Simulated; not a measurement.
# P4Cu4Th2, PBE: a self-consistent calculation at fixed positions

Program: an electronic-structure code (development build), plane waves with its own PAW datasets. The cell is strained, with displaced atoms. It was generated, and needn't be a real material.

## Input

Lengths are in Å, energies in eV and positions fractional. Keys for the starting density, mixing and convergence are left out.

```yaml
crystal:
  lattice:
    - [6.129922, 3.513183, 0.161852]
    - [-2.008763, 3.453351, 0.079231]
    - [2.126924, 3.668502, 6.344923]
  atoms:
    - { symbol: P, position: [0.035078, 0.402229, 0.256232] }
    - { symbol: P, position: [0.52038, 0.859853, 0.278547] }
    - { symbol: P, position: [0.441028, 0.106293, 0.754217] }
    - { symbol: P, position: [0.968943, 0.66248, 0.737558] }
    - { symbol: Cu, position: [0.345617, 0.677845, 0.632967] }
    - { symbol: Cu, position: [0.845777, 0.161211, 0.644016] }
    - { symbol: Cu, position: [0.144475, 0.8282, 0.367386] }
    - { symbol: Cu, position: [0.67074, 0.333184, 0.339012] }
    - { symbol: Th, position: [0.983201, 0.974432, 0.017885] }
    - { symbol: Th, position: [0.49, 0.512294, 0.003617] }
kpoints:
  mp_grid: { grid: [3, 5, 3], shift: [0.0, 0.0, 0.5] }
magnetization:
  spin_polarized: false
scf:
  occupations: { method: fermi_dirac }
  lower_state_search: "off"
hamiltonian:
  pseudopotentials: { kind: paw }
  xc: pbe
basis:
  ecutwfc: 420
```

## Result

- Free energy: -55997.6441 eV per cell, -5599.7644 eV per atom (its zero depends on the PAW datasets)
- Energy extrapolated to zero smearing: -55997.6395 eV per cell
- Valence electrons: 120
- k-points at the start of the run: 23
- Spin: not polarised

Electrons near each atom are the smooth valence density's integral over a sphere (radii in Å: P 1.39, Cu 1.40, Th 1.40). The spheres may overlap, only waves up to 11 Å⁻¹ are summed, and the values aren't ionic charges.

| Atom | Electrons |
|---|---|
| P 1 | 4.97 |
| P 2 | 4.92 |
| P 3 | 4.83 |
| P 4 | 4.89 |
| Cu 5 | 18.80 |
| Cu 6 | 18.66 |
| Cu 7 | 18.75 |
| Cu 8 | 18.75 |
| Th 9 | 8.70 |
| Th 10 | 8.64 |

Long-wave Fourier components of the smooth valence density, as its integral over the cell times exp(-iG·r), in electrons:

| h k l | d, Å | Re | Im |
|---|---|---|---|
| 1 0 1 | 6.267 | 0.37 | 1.09 |
| 0 0 1 | 6.215 | -27.2 | -2.20 |
| 1 0 0 | 6.018 | 2.56 | 0.94 |
| 0 1 1 | 3.847 | -2.82 | 0.89 |
| 0 1 0 | 3.757 | 1.21 | 3.62 |
| 1 0 2 | 3.650 | 0.56 | -4.88 |
| 2 0 1 | 3.530 | -24.8 | 0.47 |
| 1 0 -1 | 3.502 | -4.15 | 2.51 |
| 1 -1 0 | 3.487 | -23.1 | 0.19 |
| 1 1 1 | 3.463 | -28.9 | 0.31 |
| 2 0 2 | 3.133 | 60.0 | 1.95 |
| 0 0 2 | 3.108 | -12.4 | -1.58 |
| 1 1 2 | 3.103 | -2.59 | -1.42 |
| 1 -1 -1 | 3.057 | 58.7 | -2.22 |

This state isn't known to be the ground state.
